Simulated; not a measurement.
# Ni2TaGaTl3Sb3, r2SCAN: a self-consistent calculation at fixed positions

Program: an electronic-structure code (development build), plane waves with its own PAW datasets. The cell is a stack of two films. It was generated, and needn't be a real material.

## Input

Lengths are in Å, energies in eV and positions fractional. Keys for the starting density, mixing and convergence are left out.

```yaml
crystal:
  lattice:
    - [4.253771, -0.012901, 0.004251]
    - [2.138058, -3.698638, 0.049101]
    - [0.015262, -0.19476, 15.477847]
  atoms:
    - { symbol: Ni, position: [0.547204, 0.182614, 0.07095], spin: 2.0 }
    - { symbol: Ni, position: [0.177034, 0.919308, 0.178946], spin: 2.0 }
    - { symbol: Ta, position: [0.830571, 0.478881, 0.123279], spin: 0.0 }
    - { symbol: Ga, position: [0.236038, 0.773549, 0.015396], spin: 0.0 }
    - { symbol: Tl, position: [0.591992, 0.401586, 0.300029], spin: 0.0 }
    - { symbol: Tl, position: [0.92379, 0.757608, 0.563037], spin: 0.0 }
    - { symbol: Tl, position: [0.149215, 0.046786, 0.794381], spin: 0.0 }
    - { symbol: Sb, position: [0.13785, 0.075203, 0.405607], spin: 0.0 }
    - { symbol: Sb, position: [0.51652, 0.461855, 0.652917], spin: 0.0 }
    - { symbol: Sb, position: [0.849365, 0.774071, 0.907307], spin: 0.0 }
kpoints:
  mp_grid: { grid: [5, 5, 2], shift: [0.0, 0.0, 0.5] }
magnetization:
  spin_polarized: true
scf:
  occupations: { method: fermi_dirac, width: 0.0775 }
hamiltonian:
  pseudopotentials: { kind: paw }
  xc: r2scan
basis:
  ecutwfc: 500
```

## Result

- Free energy: -79293.9294 eV per cell, -7929.3929 eV per atom (its zero depends on the PAW datasets)
- Energy extrapolated to zero smearing: -79293.8712 eV per cell
- Valence electrons: 146
- k-points at the start of the run: 25
- Spin: collinear, with every site's spin moment under 0.01 μB

Electrons near each atom are the smooth valence density's integral over a sphere (radii in Å: Ni 1.38, Ta 1.40, Ga 1.40, Tl 1.40, Sb 1.40). The spheres may overlap, only waves up to 11 Å⁻¹ are summed, and the values aren't ionic charges.

| Atom | Electrons |
|---|---|
| Ni 1 | 17.88 |
| Ni 2 | 17.80 |
| Ta 3 | 11.27 |
| Ga 4 | 12.39 |
| Tl 5 | 11.42 |
| Tl 6 | 11.40 |
| Tl 7 | 11.32 |
| Sb 8 | 13.07 |
| Sb 9 | 13.17 |
| Sb 10 | 13.23 |

Long-wave Fourier components of the smooth valence density, as its integral over the cell times exp(-iG·r), in electrons:

| h k l | d, Å | Re | Im |
|---|---|---|---|
| 0 0 1 | 15.474 | 25.1 | -16.9 |
| 0 0 2 | 7.737 | 6.91 | -23.6 |
| 0 0 3 | 5.158 | 0.93 | -10.8 |
| 0 0 4 | 3.869 | -22.1 | -6.89 |
| 1 1 0 | 3.695 | 30.4 | -3.14 |
| 0 1 0 | 3.691 | 14.9 | 6.57 |
| 1 0 0 | 3.676 | 4.78 | -8.69 |
| 0 1 1 | 3.611 | -0.50 | -0.37 |
| 1 1 1 | 3.606 | -13.0 | -4.71 |
| 1 0 -1 | 3.585 | 2.48 | -3.60 |
| 1 1 -1 | 3.583 | 11.2 | 20.6 |
| 0 1 -1 | 3.570 | 20.8 | 14.0 |
| 1 0 1 | 3.568 | -11.1 | 2.01 |
| 0 1 2 | 3.365 | 1.62 | 21.4 |

This state isn't known to be the ground state.
